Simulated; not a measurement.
# Cm2Si4, PBE: a self-consistent calculation at fixed positions

Program: an electronic-structure code (development build), plane waves with its own PAW datasets. The cell matches entry 1536282 of the Crystallography Open Database, at 1.034 times its volume per atom.

## Input

Lengths are in Å, energies in eV and positions fractional. Keys for the starting density, mixing and convergence are left out.

```yaml
crystal:
  lattice:
    - [0.0, 4.007789, 0.0]
    - [4.007789, 0.0, 0.0]
    - [2.003895, 2.003895, -6.93753]
  atoms:
    - { symbol: Cm, position: [0.0, 0.0, 0.0] }
    - { symbol: Cm, position: [0.75, 0.25, 0.5] }
    - { symbol: Si, position: [0.417, 0.417, 0.166] }
    - { symbol: Si, position: [0.167, 0.667, 0.666] }
    - { symbol: Si, position: [0.333, 0.833, 0.334] }
    - { symbol: Si, position: [0.583, 0.583, 0.834] }
kpoints:
  mp_grid: { grid: [5, 5, 3], shift: [0.5, 0.5, 0.0] }
magnetization:
  spin_polarized: false
scf:
  occupations: { method: fermi_dirac }
  lower_state_search: "off"
hamiltonian:
  pseudopotentials: { kind: paw }
  xc: pbe
basis:
  ecutwfc: 420
```

## Result

- Free energy: -34927.2768 eV per cell, -5821.2128 eV per atom (its zero depends on the PAW datasets)
- Energy extrapolated to zero smearing: -34926.7099 eV per cell
- Valence electrons: 52
- k-points at the start of the run: 24
- Spin: not polarised

Electrons near each atom are the smooth valence density's integral over a sphere (radii in Å: Cm 1.40, Si 1.40). The spheres may overlap, only waves up to 11 Å⁻¹ are summed, and the values aren't ionic charges.

| Atom | Electrons |
|---|---|
| Cm 1 | 15.54 |
| Cm 2 | 15.54 |
| Si 3 | 3.70 |
| Si 4 | 3.70 |
| Si 5 | 3.70 |
| Si 6 | 3.70 |

Long-wave Fourier components of the smooth valence density, as its integral over the cell times exp(-iG·r), in electrons:

| h k l | d, Å | Re | Im |
|---|---|---|---|
| 0 1 0 | 3.850 | 8.75 | -8.75 |
| 0 1 1 | 3.850 | 8.75 | 8.75 |
| 1 0 0 | 3.850 | 8.75 | 8.75 |
| 1 0 1 | 3.850 | 8.75 | -8.75 |
| 0 0 2 | 3.469 | 19.0 | 0.00 |
| 0 1 2 | 3.029 | 9.62 | -9.62 |
| 0 1 -1 | 3.029 | 9.62 | 9.62 |
| 1 0 2 | 3.029 | 9.62 | 9.62 |
| 1 0 -1 | 3.029 | 9.62 | -9.62 |
| 1 1 2 | 2.623 | 17.7 | 0.00 |
| 1 1 0 | 2.623 | 17.7 | 0.00 |
| 1 -1 1 | 2.623 | 17.7 | 0.00 |
| 1 -1 -1 | 2.623 | 17.7 | 0.00 |
| 0 1 3 | 2.281 | 7.26 | 7.26 |

This state isn't known to be the ground state.
